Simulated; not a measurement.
# Ge2Ag2Ba, PBE: a self-consistent calculation at fixed positions

Program: an electronic-structure code (development build), plane waves with its own PAW datasets. The cell is strained, with displaced atoms. It was generated, and needn't be a real material.

## Input

Lengths are in Å, energies in eV and positions fractional. Keys for the starting density, mixing and convergence are left out.

```yaml
crystal:
  lattice:
    - [0.001262, 4.42145, -0.069269]
    - [4.662183, 0.001262, -0.007267]
    - [2.340204, 2.292195, -5.269606]
  atoms:
    - { symbol: Ge, position: [0.388441, 0.413507, 0.237902] }
    - { symbol: Ge, position: [0.608118, 0.570114, 0.787306] }
    - { symbol: Ag, position: [0.726346, 0.251939, 0.485841] }
    - { symbol: Ag, position: [0.280549, 0.734619, 0.499159] }
    - { symbol: Ba, position: [0.018829, 0.021933, 0.020436] }
kpoints:
  mp_grid: { grid: [5, 4, 4], shift: [0.5, 0.0, 0.5] }
magnetization:
  spin_polarized: false
scf:
  occupations: { method: fermi_dirac, width: 0.0175 }
  lower_state_search: "off"
hamiltonian:
  pseudopotentials: { kind: paw }
  xc: pbe
basis:
  ecutwfc: 420
```

## Result

- Free energy: -29721.6189 eV per cell, -5944.3238 eV per atom (its zero depends on the PAW datasets)
- Energy extrapolated to zero smearing: -29721.6179 eV per cell
- Valence electrons: 76
- k-points at the start of the run: 40
- Spin: not polarised

Electrons near each atom are the smooth valence density's integral over a sphere (radii in Å: Ge 1.40, Ag 1.40, Ba 1.40). The spheres may overlap, only waves up to 11 Å⁻¹ are summed, and the values aren't ionic charges.

| Atom | Electrons |
|---|---|
| Ge 1 | 13.15 |
| Ge 2 | 13.02 |
| Ag 3 | 18.19 |
| Ag 4 | 18.17 |
| Ba 5 | 7.43 |

Long-wave Fourier components of the smooth valence density, as its integral over the cell times exp(-iG·r), in electrons:

| h k l | d, Å | Re | Im |
|---|---|---|---|
| 0 0 1 | 5.229 | -22.3 | -2.71 |
| 0 1 1 | 4.263 | -7.98 | -1.07 |
| 0 1 0 | 4.253 | -16.2 | -1.88 |
| 1 0 1 | 4.117 | -5.21 | -0.01 |
| 1 0 0 | 4.027 | -17.0 | -0.70 |
| 1 1 1 | 3.208 | -2.99 | -3.53 |
| 1 -1 0 | 3.207 | -2.23 | 0.92 |
| 0 1 2 | 2.796 | 16.2 | -2.40 |
| 0 1 -1 | 2.788 | 11.3 | 0.75 |
| 1 0 2 | 2.780 | 6.60 | -2.97 |
| 1 1 2 | 2.765 | 24.1 | 1.39 |
| 1 -1 1 | 2.759 | 32.0 | -1.45 |
| 1 -1 -1 | 2.709 | 24.7 | -2.17 |
| 1 1 0 | 2.705 | 32.6 | 0.23 |

This state isn't known to be the ground state.
